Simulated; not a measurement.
# Nd4Tl2, r2SCAN +U: a self-consistent calculation at fixed positions

Program: an electronic-structure code (development build), plane waves with its own PAW datasets. The cell is strained, with displaced atoms. It was generated, and needn't be a real material.

## Input

Lengths are in Å, energies in eV and positions fractional. Keys for the starting density, mixing and convergence are left out.

```yaml
crystal:
  lattice:
    - [5.519654, -0.006514, 0.049264]
    - [-2.765468, 4.775879, -0.01544]
    - [0.061279, 0.013203, 6.737213]
  atoms:
    - { symbol: Nd, position: [0.327337, 0.668163, 0.761313], spin: 3.0 }
    - { symbol: Nd, position: [0.612144, 0.306501, 0.249881], spin: 3.0 }
    - { symbol: Tl, position: [0.359946, 0.660409, 0.258392] }
    - { symbol: Tl, position: [0.67046, 0.367733, 0.785997] }
    - { symbol: Nd, position: [0.043215, 0.026822, 0.003615], spin: 3.0 }
    - { symbol: Nd, position: [0.020284, 0.999362, 0.51126], spin: 3.0 }
kpoints:
  mp_grid: { grid: [4, 4, 3], shift: [0.5, 0.5, 0.5] }
magnetization:
  spin_polarized: true
scf:
  occupations: { method: fermi_dirac, width: 0.0443 }
hamiltonian:
  pseudopotentials: { kind: paw }
  xc: r2scan
  hubbard:
    projectors: all-electron-ortho-atomic
    sites: [{ species: Nd, l: f, u_eff: 7.43 }]
basis:
  ecutwfc: 500
```

## Result

- Free energy: -52298.3969 eV per cell, -8716.3995 eV per atom (its zero depends on the PAW datasets)
- Energy extrapolated to zero smearing: -52298.3816 eV per cell
- Valence electrons: 82
- k-points at the start of the run: 24
- Spin: collinear
- Total spin moment of the cell: about 14.6 μB

Electrons near each atom are the smooth valence density's integral over a sphere (radii in Å: Nd 1.40, Tl 1.40). The spheres may overlap, only waves up to 11 Å⁻¹ are summed, and the values aren't ionic charges. The spin moments are the program's own, from other spheres that don't overlap.

| Atom | Electrons | Spin moment, μB |
|---|---|---|
| Nd 1 | 11.50 | 3.24 |
| Nd 2 | 11.55 | 3.18 |
| Tl 3 | 11.50 | -0.05 |
| Tl 4 | 11.49 | -0.08 |
| Nd 5 | 11.55 | 3.45 |
| Nd 6 | 11.51 | 3.49 |

Long-wave Fourier components of the smooth valence density, as its integral over the cell times exp(-iG·r), in electrons:

| h k l | d, Å | Re | Im |
|---|---|---|---|
| 0 0 1 | 6.736 | 2.83 | 0.27 |
| 1 -1 0 | 4.783 | 4.59 | -3.30 |
| 1 0 0 | 4.773 | -4.00 | -5.27 |
| 0 1 0 | 4.773 | -0.70 | -1.25 |
| 1 0 1 | 3.927 | -2.51 | 4.84 |
| 1 -1 1 | 3.925 | 0.65 | -2.90 |
| 0 1 1 | 3.901 | -3.07 | -4.71 |
| 0 1 -1 | 3.887 | 0.13 | -0.92 |
| 1 -1 -1 | 3.875 | -2.20 | -0.28 |
| 1 0 -1 | 3.863 | 0.20 | -4.09 |
| 0 0 2 | 3.368 | -14.9 | 3.90 |
| 1 0 2 | 2.775 | 23.7 | -4.20 |
| 1 -1 2 | 2.772 | 21.4 | -3.91 |
| 2 -1 0 | 2.760 | 33.6 | -1.58 |

This state isn't known to be the ground state. An open f shell has many self-consistent states, and a run often ends in a higher one.
